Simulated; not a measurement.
# Ge2Cl6Be2, a composed functional: a self-consistent calculation at fixed positions

Program: an electronic-structure code (development build), plane waves with its own PAW datasets. The cell is a known structure type with other elements put in, at an estimated volume. It was generated, and needn't be a real material.

## Input

Lengths are in Å, energies in eV and positions fractional. Keys for the starting density, mixing and convergence are left out.

```yaml
crystal:
  lattice:
    - [7.327298, 0.0, 0.0]
    - [0.0, 6.366897, 0.0]
    - [-1.496785, 0.0, 5.105379]
  atoms:
    - { symbol: Ge, position: [0.1205, 0.25, 0.0738] }
    - { symbol: Ge, position: [0.8795, 0.75, 0.9262] }
    - { symbol: Cl, position: [0.1256, 0.25, 0.6761] }
    - { symbol: Cl, position: [0.8744, 0.75, 0.3239] }
    - { symbol: Cl, position: [0.3233, 0.0062, 0.1878] }
    - { symbol: Cl, position: [0.6767, 0.5062, 0.8122] }
    - { symbol: Cl, position: [0.6767, 0.9938, 0.8122] }
    - { symbol: Cl, position: [0.3233, 0.4938, 0.1878] }
    - { symbol: Be, position: [0.7057, 0.25, 0.3257] }
    - { symbol: Be, position: [0.2943, 0.75, 0.6743] }
kpoints:
  mp_grid: { grid: [3, 3, 4], shift: [0.5, 0.5, 0.5] }
magnetization:
  spin_polarized: false
scf:
  occupations: { method: gaussian, width: 0.1708 }
  lower_state_search: "off"
hamiltonian:
  pseudopotentials: { kind: paw }
  xc:
    exchange: { pbe: { weight: 1.0, kappa: 1.005, mu: 0.1439 } }
    correlation: pbe
basis:
  ecutwfc: 420
```

## Result

- Free energy: -15078.7137 eV per cell, -1507.8714 eV per atom (its zero depends on the PAW datasets)
- Energy extrapolated to zero smearing: -15078.6649 eV per cell
- Valence electrons: 74
- k-points at the start of the run: 12
- Spin: not polarised

Electrons near each atom are the smooth valence density's integral over a sphere (radii in Å: Ge 1.40, Cl 1.28, Be 1.31). The spheres may overlap, only waves up to 11 Å⁻¹ are summed, and the values aren't ionic charges.

| Atom | Electrons |
|---|---|
| Ge 1 | 13.46 |
| Ge 2 | 13.46 |
| Cl 3 | 6.28 |
| Cl 4 | 6.28 |
| Cl 5 | 6.28 |
| Cl 6 | 6.28 |
| Cl 7 | 6.28 |
| Cl 8 | 6.28 |
| Be 9 | 0.88 |
| Be 10 | 0.88 |

Long-wave Fourier components of the smooth valence density, as its integral over the cell times exp(-iG·r), in electrons:

| h k l | d, Å | Re | Im |
|---|---|---|---|
| 1 0 0 | 7.031 | 15.6 | 0.00 |
| 0 0 1 | 5.105 | 23.8 | 0.00 |
| 1 0 -1 | 4.827 | 24.9 | 0.00 |
| 1 1 0 | 4.720 | -22.3 | 0.00 |
| 1 -1 0 | 4.720 | 22.3 | 0.00 |
| 0 1 1 | 3.983 | -3.37 | 0.00 |
| 0 1 -1 | 3.983 | 3.37 | 0.00 |
| 1 1 -1 | 3.846 | -10.4 | 0.00 |
| 1 -1 -1 | 3.846 | 10.4 | 0.00 |
| 1 0 1 | 3.670 | -6.21 | 0.00 |
| 2 0 0 | 3.516 | -9.80 | 0.00 |
| 2 0 -1 | 3.373 | -11.8 | 0.00 |
| 0 2 0 | 3.183 | -13.1 | 0.00 |
| 1 1 1 | 3.179 | -11.5 | 0.00 |

This state isn't known to be the ground state.
